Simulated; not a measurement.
# Fe6Se, PBE: a self-consistent calculation at fixed positions

Program: an electronic-structure code (development build), plane waves with its own PAW datasets. The system is an isolated atom, molecule or cluster in a periodic box.

## Input

Lengths are in Å, energies in eV and positions fractional. Keys for the starting density, mixing and convergence are left out.

```yaml
crystal:
  lattice:
    - [12.289828, 0.0, 0.0]
    - [0.0, 12.208074, 0.0]
    - [0.0, 0.0, 12.201313]
  atoms:
    - { symbol: Fe, position: [0.420451218, 0.314433545, 0.42666013] }
    - { symbol: Fe, position: [0.581048247, 0.460683821, 0.314607767] }
    - { symbol: Se, position: [0.496631649, 0.49184324, 0.504448819] }
    - { symbol: Fe, position: [0.528882239, 0.401496191, 0.685392233] }
    - { symbol: Fe, position: [0.687658144, 0.543163978, 0.573331515] }
    - { symbol: Fe, position: [0.312341856, 0.549067253, 0.566165333] }
    - { symbol: Fe, position: [0.466121866, 0.685566455, 0.44713773] }
kpoints:
  mp_grid: { grid: [1, 1, 1], shift: [0.0, 0.0, 0.0] }
magnetization:
  spin_polarized: false
scf:
  occupations: { method: fermi_dirac }
  lower_state_search: "off"
hamiltonian:
  pseudopotentials: { kind: paw }
  xc: pbe
basis:
  ecutwfc: 420
```

## Result

- Free energy: -32321.4477 eV per cell, -4617.3497 eV per atom (its zero depends on the PAW datasets)
- Energy extrapolated to zero smearing: -32320.3538 eV per cell
- Valence electrons: 112
- k-points at the start of the run: 1
- Spin: not polarised

Electrons near each atom are the smooth valence density's integral over a sphere (radii in Å: Fe 1.40, Se 1.40). The spheres may overlap, only waves up to 11 Å⁻¹ are summed, and the values aren't ionic charges.

| Atom | Electrons |
|---|---|
| Fe 1 | 14.96 |
| Fe 2 | 14.95 |
| Se 3 | 15.08 |
| Fe 4 | 14.98 |
| Fe 5 | 14.95 |
| Fe 6 | 14.99 |
| Fe 7 | 14.99 |

Long-wave Fourier components of the smooth valence density, as its integral over the cell times exp(-iG·r), in electrons:

| h k l | d, Å | Re | Im |
|---|---|---|---|
| 1 0 0 | 12.290 | -85.5 | -0.68 |
| 0 1 0 | 12.208 | -85.7 | -4.75 |
| 0 0 1 | 12.201 | -84.9 | 1.64 |
| 1 1 0 | 8.661 | 62.9 | 2.88 |
| 1 -1 0 | 8.661 | 62.5 | -13.0 |
| 1 0 1 | 8.659 | 62.4 | 9.89 |
| 1 0 -1 | 8.659 | 63.6 | 2.26 |
| 0 1 1 | 8.630 | 62.8 | -8.67 |
| 0 1 -1 | 8.630 | 64.1 | 3.18 |
| 1 1 1 | 7.063 | -47.8 | 1.02 |
| 1 1 -1 | 7.063 | -38.8 | -3.13 |
| 1 -1 1 | 7.063 | -45.4 | -1.44 |
| 1 -1 -1 | 7.063 | -46.1 | 1.62 |
| 2 0 0 | 6.145 | 36.2 | 1.31 |

This state isn't known to be the ground state.
